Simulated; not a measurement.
# PCuHfMn2As2, r2SCAN +U: a self-consistent calculation at fixed positions

Program: an electronic-structure code (development build), plane waves with its own PAW datasets. The cell is a stack of two films. It was generated, and needn't be a real material.

## Input

Lengths are in Å, energies in eV and positions fractional. Keys for the starting density, mixing and convergence are left out.

```yaml
crystal:
  lattice:
    - [3.836139, -0.006105, -0.000707]
    - [1.923355, -3.322105, -0.001073]
    - [-0.00234, 0.002749, 12.661179]
  atoms:
    - { symbol: P, position: [0.027994, 0.502749, 0.234774], spin: 0.0 }
    - { symbol: Cu, position: [0.042772, 0.371628, 0.427878], spin: 1.0 }
    - { symbol: Hf, position: [0.770379, 0.126913, 0.086947], spin: 0.0 }
    - { symbol: Mn, position: [0.239446, 0.360994, 0.719099], spin: 4.5 }
    - { symbol: Mn, position: [0.214302, 0.432641, 0.919369], spin: 4.5 }
    - { symbol: As, position: [0.582751, 0.710635, 0.828442], spin: 0.0 }
    - { symbol: As, position: [0.839063, 0.041653, 0.589419], spin: 0.0 }
kpoints:
  mp_grid: { grid: [5, 5, 2], shift: [0.0, 0.5, 0.0] }
magnetization:
  spin_polarized: true
scf:
  occupations: { method: methfessel_paxton, width: 0.0538 }
hamiltonian:
  pseudopotentials: { kind: paw }
  xc: r2scan
  hubbard:
    projectors: all-electron-ortho-atomic
    sites: [{ species: Cu, l: d, u_eff: 3.05 }]
basis:
  ecutwfc: 500
```

## Result

- Free energy: -40658.6286 eV per cell, -5808.3755 eV per atom (its zero depends on the PAW datasets)
- Energy extrapolated to zero smearing: -40658.6287 eV per cell
- Valence electrons: 110
- k-points at the start of the run: 26
- Spin: collinear
- Total spin moment of the cell: about 0.7 μB

Electrons near each atom are the smooth valence density's integral over a sphere (radii in Å: P 1.39, Cu 1.40, Hf 1.40, Mn 1.40, As 1.40). The spheres may overlap, only waves up to 11 Å⁻¹ are summed, and the values aren't ionic charges. The spin moments are the program's own, from other spheres that don't overlap.

| Atom | Electrons | Spin moment, μB |
|---|---|---|
| P 1 | 4.24 | 0.14 |
| Cu 2 | 18.07 | 0.04 |
| Hf 3 | 23.62 | -0.09 |
| Mn 4 | 14.17 | -3.71 |
| Mn 5 | 14.36 | 3.60 |
| As 6 | 14.32 | 0.02 |
| As 7 | 13.83 | 0.29 |

Eigenvalues of the Hubbard occupation matrices (spin up; spin down):

- Cu 2 3d: 0.98 0.99 0.99 1.00 1.00; 0.96 0.98 0.99 0.99 1.00

Long-wave Fourier components of the smooth valence density, as its integral over the cell times exp(-iG·r), in electrons:

| h k l | d, Å | Re | Im |
|---|---|---|---|
| 0 0 1 | 12.661 | 9.74 | 16.0 |
| 0 0 2 | 6.331 | 10.7 | -1.95 |
| 0 0 3 | 4.220 | -9.03 | -20.8 |
| 1 1 0 | 3.326 | -10.9 | 15.8 |
| 0 1 0 | 3.319 | -9.14 | -29.3 |
| 1 0 0 | 3.317 | 18.7 | 6.58 |
| 1 1 -1 | 3.217 | 14.5 | 21.7 |
| 1 1 1 | 3.216 | 9.22 | 1.76 |
| 0 1 -1 | 3.211 | 11.5 | 12.0 |
| 0 1 1 | 3.210 | -5.87 | -4.84 |
| 1 0 -1 | 3.209 | -31.3 | 19.4 |
| 1 0 1 | 3.208 | -4.40 | -6.16 |
| 0 0 4 | 3.165 | -19.7 | 0.04 |
| 1 1 -2 | 2.945 | -15.3 | 39.2 |

This state isn't known to be the ground state.
